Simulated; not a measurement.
# Gd2Ir4, PBE +U with spin-orbit coupling: a self-consistent calculation at fixed positions

Program: an electronic-structure code (development build), plane waves with its own PAW datasets. The cell matches entry 2310173 of the Crystallography Open Database, at 1.037 times its volume per atom.

## Input

Lengths are in Å, energies in eV and positions fractional. Keys for the starting density, mixing and convergence are left out.

```yaml
crystal:
  lattice:
    - [0.0, 3.821289, 3.821289]
    - [3.821289, 0.0, 3.821289]
    - [3.821289, 3.821289, 0.0]
  atoms:
    - { symbol: Gd, position: [0.0, 0.0, 0.0] }
    - { symbol: Gd, position: [0.25, 0.25, 0.25] }
    - { symbol: Ir, position: [0.625, 0.625, 0.625] }
    - { symbol: Ir, position: [0.125, 0.625, 0.625] }
    - { symbol: Ir, position: [0.625, 0.625, 0.125] }
    - { symbol: Ir, position: [0.625, 0.125, 0.625] }
kpoints:
  mp_grid: { grid: [4, 4, 4], shift: [0.0, 0.0, 0.0] }
magnetization:
  noncollinear: true
  spin_orbit: true
scf:
  occupations: { method: methfessel_paxton, width: 0.1014 }
hamiltonian:
  pseudopotentials: { kind: paw_fr }
  xc: pbe
  hubbard:
    projectors: all-electron-ortho-atomic
    sites: [{ species: Gd, l: f, u_eff: 5.84 }]
basis:
  ecutwfc: 420
```

## Result

- Free energy: -66542.2717 eV per cell, -11090.3786 eV per atom (its zero depends on the PAW datasets)
- Energy extrapolated to zero smearing: -66542.2710 eV per cell
- Valence electrons: 104
- k-points at the start of the run: 36 (the crystal's symmetry wasn't imposed)
- Spin: spinor wavefunctions, with every site's spin moment under 0.01 μB

Electrons near each atom are the smooth valence density's integral over a sphere (radii in Å: Gd 1.40, Ir 1.40). The spheres may overlap, only waves up to 11 Å⁻¹ are summed, and the values aren't ionic charges.

| Atom | Electrons |
|---|---|
| Gd 1 | 15.97 |
| Gd 2 | 15.97 |
| Ir 3 | 16.03 |
| Ir 4 | 16.03 |
| Ir 5 | 16.03 |
| Ir 6 | 16.03 |

Eigenvalues of the Hubbard occupation matrices (spin and orbital together):

- Gd 1 4f: 0.00 0.00 0.00 0.00 0.00 0.00 0.80 0.80 0.99 0.99 0.99 0.99 0.99 0.99
- Gd 2 4f: 0.00 0.00 0.00 0.00 0.00 0.00 0.80 0.80 0.99 0.99 0.99 0.99 0.99 0.99

Long-wave Fourier components of the smooth valence density, as its integral over the cell times exp(-iG·r), in electrons:

| h k l | d, Å | Re | Im |
|---|---|---|---|
| 0 0 1 | 4.412 | -4.90 | 4.90 |
| 0 1 0 | 4.412 | -4.90 | 4.90 |
| 1 0 0 | 4.412 | -4.90 | 4.90 |
| 1 1 1 | 4.412 | -4.90 | -4.90 |
| 0 1 -1 | 2.702 | 19.0 | 0.00 |
| 1 0 -1 | 2.702 | 19.0 | 0.00 |
| 1 1 2 | 2.702 | 19.0 | 0.00 |
| 1 2 1 | 2.702 | 19.0 | 0.00 |
| 1 -1 0 | 2.702 | 19.0 | 0.00 |
| 2 1 1 | 2.702 | 19.0 | 0.00 |
| 0 1 2 | 2.304 | 18.3 | 18.3 |
| 0 2 1 | 2.304 | 18.3 | 18.3 |
| 1 0 2 | 2.304 | 18.3 | 18.3 |
| 1 1 -1 | 2.304 | 18.3 | -18.3 |

A later search on this cell and these settings reached a state 2571 meV per atom lower, so the state above isn't the ground state.
